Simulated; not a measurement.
# La3Pd3Zn3, a composed functional: a self-consistent calculation at fixed positions

Program: an electronic-structure code (development build), plane waves with its own PAW datasets. The cell is a known structure type with other elements put in, at an estimated volume. It was generated, and needn't be a real material.

## Input

Lengths are in Å, energies in eV and positions fractional. Keys for the starting density, mixing and convergence are left out.

```yaml
crystal:
  lattice:
    - [7.287265, 0.0, 0.0]
    - [-3.643633, 6.310959, 0.0]
    - [0.0, 0.0, 3.7274]
  atoms:
    - { symbol: La, position: [0.585, 0.0, 0.5] }
    - { symbol: La, position: [0.415, 0.415, 0.5] }
    - { symbol: La, position: [0.0, 0.585, 0.5] }
    - { symbol: Pd, position: [0.0, 0.0, 0.5] }
    - { symbol: Zn, position: [0.245, 0.0, 0.0] }
    - { symbol: Zn, position: [0.755, 0.755, 0.0] }
    - { symbol: Zn, position: [0.0, 0.245, 0.0] }
    - { symbol: Pd, position: [0.3333, 0.6667, 0.0] }
    - { symbol: Pd, position: [0.6667, 0.3333, 0.0] }
kpoints:
  mp_grid: { grid: [3, 3, 5], shift: [0.0, 0.0, 0.0] }
magnetization:
  spin_polarized: false
scf:
  occupations: { method: fermi_dirac }
  lower_state_search: "off"
hamiltonian:
  pseudopotentials: { kind: paw }
  xc: { exchange: r2scan, correlation: pbe }
basis:
  ecutwfc: 500
```

## Result

- Free energy: -49728.1245 eV per cell, -5525.3472 eV per atom (its zero depends on the PAW datasets)
- Energy extrapolated to zero smearing: -49728.0375 eV per cell
- Valence electrons: 123
- k-points at the start of the run: 12
- Spin: not polarised

Electrons near each atom are the smooth valence density's integral over a sphere (radii in Å: La 1.40, Pd 1.40, Zn 1.40). The spheres may overlap, only waves up to 11 Å⁻¹ are summed, and the values aren't ionic charges.

| Atom | Electrons |
|---|---|
| La 1 | 8.43 |
| La 2 | 8.43 |
| La 3 | 8.43 |
| Pd 4 | 17.56 |
| Zn 5 | 11.43 |
| Zn 6 | 11.43 |
| Zn 7 | 11.43 |
| Pd 8 | 17.58 |
| Pd 9 | 17.58 |

Long-wave Fourier components of the smooth valence density, as the integral over the cell of the density times exp(-iG·r), in electrons:

| h k l | d, Å | Re | Im |
|---|---|---|---|
| 0 1 0 | 6.311 | 5.51 | 0.00 |
| 1 0 0 | 6.311 | 5.51 | 0.00 |
| 1 -1 0 | 6.311 | 5.50 | 0.00 |
| 0 0 1 | 3.727 | 25.3 | 0.00 |
| 1 1 0 | 3.644 | 24.6 | -7.99 |
| 2 -1 0 | 3.644 | 24.6 | 7.99 |
| 1 -2 0 | 3.644 | 24.6 | -7.99 |
| 0 1 1 | 3.209 | -12.2 | 0.00 |
| 0 1 -1 | 3.209 | -12.2 | 0.00 |
| 1 0 1 | 3.209 | -12.2 | 0.00 |
| 1 0 -1 | 3.209 | -12.2 | 0.00 |
| 1 -1 1 | 3.209 | -12.2 | 0.00 |
| 1 -1 -1 | 3.209 | -12.2 | 0.00 |
| 0 2 0 | 3.155 | -0.15 | 0.00 |

This state isn't known to be the ground state.
